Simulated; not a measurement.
# Cs3GaF6, a composed functional: a self-consistent calculation at fixed positions

Program: an electronic-structure code (development build), plane waves with its own PAW datasets. The cell is strained, with displaced atoms. It was generated, and needn't be a real material.

## Input

Lengths are in Å, energies in eV and positions fractional. Keys for the starting density, mixing and convergence are left out.

```yaml
crystal:
  lattice:
    - [-0.163935, 4.886681, 4.721894]
    - [4.799895, 0.026173, 4.531786]
    - [4.757818, 4.654496, 0.06825]
  atoms:
    - { symbol: Cs, position: [0.715396, 0.743783, 0.762807] }
    - { symbol: Cs, position: [0.223105, 0.272416, 0.2556] }
    - { symbol: Cs, position: [0.001847, 3.3e-05, 0.983621] }
    - { symbol: Ga, position: [0.501588, 0.501205, 0.493643] }
    - { symbol: F, position: [0.308672, 0.686709, 0.723721] }
    - { symbol: F, position: [0.700465, 0.284684, 0.709679] }
    - { symbol: F, position: [0.694125, 0.272483, 0.340608] }
    - { symbol: F, position: [0.289031, 0.70668, 0.297774] }
    - { symbol: F, position: [0.693387, 0.729223, 0.298831] }
    - { symbol: F, position: [0.315387, 0.29835, 0.683703] }
kpoints:
  mp_grid: { grid: [3, 4, 4], shift: [0.5, 0.0, 0.0] }
magnetization:
  spin_polarized: false
scf:
  occupations: { method: gaussian, width: 0.291 }
  lower_state_search: "off"
hamiltonian:
  pseudopotentials: { kind: paw }
  xc: { exchange: { pbe: 0.8, rpw86: 0.2 }, correlation: vwn5 }
basis:
  ecutwfc: 420
```

## Result

- Free energy: -25987.0064 eV per cell, -2598.7006 eV per atom (its zero depends on the PAW datasets)
- Energy extrapolated to zero smearing: -25987.0064 eV per cell
- Valence electrons: 82
- k-points at the start of the run: 26
- Spin: not polarised

Electrons near each atom are the smooth valence density's integral over a sphere (radii in Å: Cs 1.40, Ga 1.40, F 0.96). The spheres may overlap, only waves up to 11 Å⁻¹ are summed, and the values aren't ionic charges.

| Atom | Electrons |
|---|---|
| Cs 1 | 6.68 |
| Cs 2 | 6.69 |
| Cs 3 | 6.74 |
| Ga 4 | 13.13 |
| F 5 | 6.72 |
| F 6 | 6.73 |
| F 7 | 6.74 |
| F 8 | 6.72 |
| F 9 | 6.73 |
| F 10 | 6.78 |

Long-wave Fourier components of the smooth valence density, as its integral over the cell times exp(-iG·r), in electrons:

| h k l | d, Å | Re | Im |
|---|---|---|---|
| 1 0 0 | 5.691 | -18.5 | 0.03 |
| 1 1 1 | 5.442 | -14.6 | 0.76 |
| 0 1 0 | 5.387 | -15.6 | -0.17 |
| 0 0 1 | 5.331 | -17.6 | 1.00 |
| 0 1 1 | 4.856 | 20.7 | 2.55 |
| 1 0 1 | 4.749 | 19.9 | -3.15 |
| 1 1 0 | 4.587 | 20.5 | 1.76 |
| 1 -1 0 | 3.469 | 12.7 | 3.75 |
| 2 1 1 | 3.393 | 12.7 | 1.52 |
| 1 0 -1 | 3.375 | 14.8 | 0.64 |
| 1 1 2 | 3.327 | 13.0 | 3.92 |
| 1 2 1 | 3.295 | 11.2 | 2.50 |
| 0 1 -1 | 3.213 | 10.8 | 3.84 |
| 1 -1 -1 | 2.978 | -5.14 | 0.45 |

This state isn't known to be the ground state.
